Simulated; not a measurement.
# Ti4S2O10, a composed functional: a self-consistent calculation at fixed positions

Program: an electronic-structure code (development build), plane waves with its own PAW datasets. The cell is a known structure type with other elements put in, at an estimated volume. It was generated, and needn't be a real material.

## Input

Lengths are in Å, energies in eV and positions fractional. Keys for the starting density, mixing and convergence are left out.

```yaml
crystal:
  lattice:
    - [4.77423631, 3.21967967, 0.0]
    - [4.77423631, -3.21967967, 0.0]
    - [-0.60998167, -3.21967967, -6.57703289]
  atoms:
    - { symbol: Ti, position: [0.5, 0.0, 0.0] }
    - { symbol: Ti, position: [0.0, 0.5, 0.0] }
    - { symbol: Ti, position: [0.8539, 0.0721, 0.7818] }
    - { symbol: Ti, position: [0.1461, 0.9279, 0.2182] }
    - { symbol: S, position: [0.2867, 0.6024, 0.6843] }
    - { symbol: S, position: [0.7133, 0.3976, 0.3157] }
    - { symbol: O, position: [0.4806, 0.7038, 0.7768] }
    - { symbol: O, position: [0.5194, 0.2962, 0.2232] }
    - { symbol: O, position: [0.8354, 0.2947, 0.5407] }
    - { symbol: O, position: [0.1646, 0.7053, 0.4593] }
    - { symbol: O, position: [0.1297, 0.1514, 0.9783] }
    - { symbol: O, position: [0.8703, 0.8486, 0.0217] }
    - { symbol: O, position: [0.4324, 0.301, 0.7502] }
    - { symbol: O, position: [0.9488, 0.3178, 0.2498] }
    - { symbol: O, position: [0.5676, 0.699, 0.2498] }
    - { symbol: O, position: [0.0512, 0.6822, 0.7502] }
kpoints:
  mp_grid: { grid: [4, 4, 3], shift: [0.5, 0.0, 0.0] }
magnetization:
  spin_polarized: false
scf:
  occupations: { method: fermi_dirac }
  lower_state_search: "off"
hamiltonian:
  pseudopotentials: { kind: paw }
  xc: { exchange: { rpbe: 0.13, slater: 0.87 }, correlation: pbe }
basis:
  ecutwfc: 420
```

## Result

- Free energy: -16972.2839 eV per cell, -1060.7677 eV per atom (its zero depends on the PAW datasets)
- Energy extrapolated to zero smearing: -16972.0649 eV per cell
- Valence electrons: 120
- k-points at the start of the run: 24
- Spin: not polarised

Electrons near each atom are the smooth valence density's integral over a sphere (radii in Å: Ti 1.40, S 1.32, O 0.95). The spheres may overlap, only waves up to 11 Å⁻¹ are summed, and the values aren't ionic charges.

| Atom | Electrons |
|---|---|
| Ti 1 | 11.47 |
| Ti 2 | 11.47 |
| Ti 3 | 11.49 |
| Ti 4 | 11.49 |
| S 5 | 9.74 |
| S 6 | 9.74 |
| O 7 | 5.84 |
| O 8 | 5.84 |
| O 9 | 5.94 |
| O 10 | 5.94 |
| O 11 | 5.82 |
| O 12 | 5.82 |
| O 13 | 5.89 |
| O 14 | 5.89 |
| O 15 | 5.89 |
| O 16 | 5.89 |

Long-wave Fourier components of the smooth valence density, as its integral over the cell times exp(-iG·r), in electrons:

| h k l | d, Å | Re | Im |
|---|---|---|---|
| 0 0 1 | 6.577 | 23.7 | 0.00 |
| 0 1 0 | 5.033 | 3.26 | 0.00 |
| 1 0 -1 | 5.033 | 3.26 | 0.00 |
| 0 1 1 | 4.854 | 12.5 | 0.00 |
| 1 0 0 | 4.854 | 12.5 | 0.00 |
| 1 1 0 | 4.754 | 11.2 | 0.00 |
| 1 1 -1 | 4.034 | -5.16 | 0.00 |
| 1 1 1 | 3.694 | -41.6 | 0.00 |
| 0 1 -1 | 3.476 | 13.9 | 0.00 |
| 1 0 -2 | 3.476 | 13.9 | 0.00 |
| 0 1 2 | 3.304 | 2.01 | 0.00 |
| 1 0 1 | 3.304 | 2.01 | 0.00 |
| 0 0 2 | 3.288 | -12.3 | 0.00 |
| 1 -1 -1 | 3.220 | 19.3 | 0.00 |

This state isn't known to be the ground state.
